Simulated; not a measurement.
# Cs2AgCl6, PBE: a self-consistent calculation at fixed positions

Program: an electronic-structure code (development build), plane waves with its own PAW datasets. The cell is a known structure type with other elements put in, then strained and with its atoms displaced. It was generated, and needn't be a real material.

## Input

Lengths are in Å, energies in eV and positions fractional. Keys for the starting density, mixing and convergence are left out.

```yaml
crystal:
  lattice:
    - [-0.03287, 5.08732, 5.392207]
    - [5.036575, 0.05263, 5.306708]
    - [5.017214, 4.98246, 0.071991]
  atoms:
    - { symbol: Cs, position: [0.287642, 0.227052, 0.230011] }
    - { symbol: Cs, position: [0.714195, 0.799165, 0.739667] }
    - { symbol: Ag, position: [0.963516, 0.048604, 0.009942] }
    - { symbol: Cl, position: [0.742188, 0.243647, 0.250583] }
    - { symbol: Cl, position: [0.157084, 0.784457, 0.249485] }
    - { symbol: Cl, position: [0.211866, 0.730288, 0.741387] }
    - { symbol: Cl, position: [0.75871, 0.226529, 0.81798] }
    - { symbol: Cl, position: [0.222877, 0.269981, 0.785799] }
    - { symbol: Cl, position: [0.742227, 0.724825, 0.288007] }
kpoints:
  mp_grid: { grid: [3, 3, 3], shift: [0.5, 0.5, 0.0] }
magnetization:
  spin_polarized: false
scf:
  occupations: { method: fermi_dirac }
  lower_state_search: "off"
hamiltonian:
  pseudopotentials: { kind: paw }
  xc: pbe
basis:
  ecutwfc: 420
```

## Result

- Free energy: -25415.8200 eV per cell, -2823.9800 eV per atom (its zero depends on the PAW datasets)
- Energy extrapolated to zero smearing: -25415.7245 eV per cell
- Valence electrons: 79
- k-points at the start of the run: 14
- Spin: not polarised

Electrons near each atom are the smooth valence density's integral over a sphere (radii in Å: Cs 1.40, Ag 1.40, Cl 1.28). The spheres may overlap, only waves up to 11 Å⁻¹ are summed, and the values aren't ionic charges.

| Atom | Electrons |
|---|---|
| Cs 1 | 6.70 |
| Cs 2 | 6.70 |
| Ag 3 | 18.66 |
| Cl 4 | 6.25 |
| Cl 5 | 6.26 |
| Cl 6 | 6.05 |
| Cl 7 | 6.51 |
| Cl 8 | 6.14 |
| Cl 9 | 6.08 |

Long-wave Fourier components of the smooth valence density, as its integral over the cell times exp(-iG·r), in electrons:

| h k l | d, Å | Re | Im |
|---|---|---|---|
| 1 0 0 | 5.993 | 18.8 | 5.00 |
| 1 1 1 | 5.940 | 17.5 | -2.56 |
| 0 1 0 | 5.864 | 18.7 | -5.27 |
| 0 0 1 | 5.832 | 19.0 | -1.53 |
| 1 1 0 | 5.312 | 14.6 | 3.46 |
| 0 1 1 | 5.043 | 14.0 | -12.1 |
| 1 0 1 | 5.007 | 16.7 | 1.64 |
| 2 1 1 | 3.700 | 14.6 | 2.65 |
| 1 0 -1 | 3.662 | 12.1 | 3.21 |
| 1 2 1 | 3.653 | 12.5 | -8.93 |
| 0 1 -1 | 3.589 | 13.7 | -7.82 |
| 1 -1 0 | 3.572 | 11.8 | 5.67 |
| 1 1 2 | 3.535 | 14.3 | -5.68 |
| 2 1 0 | 3.203 | 19.1 | 4.11 |

This state isn't known to be the ground state.
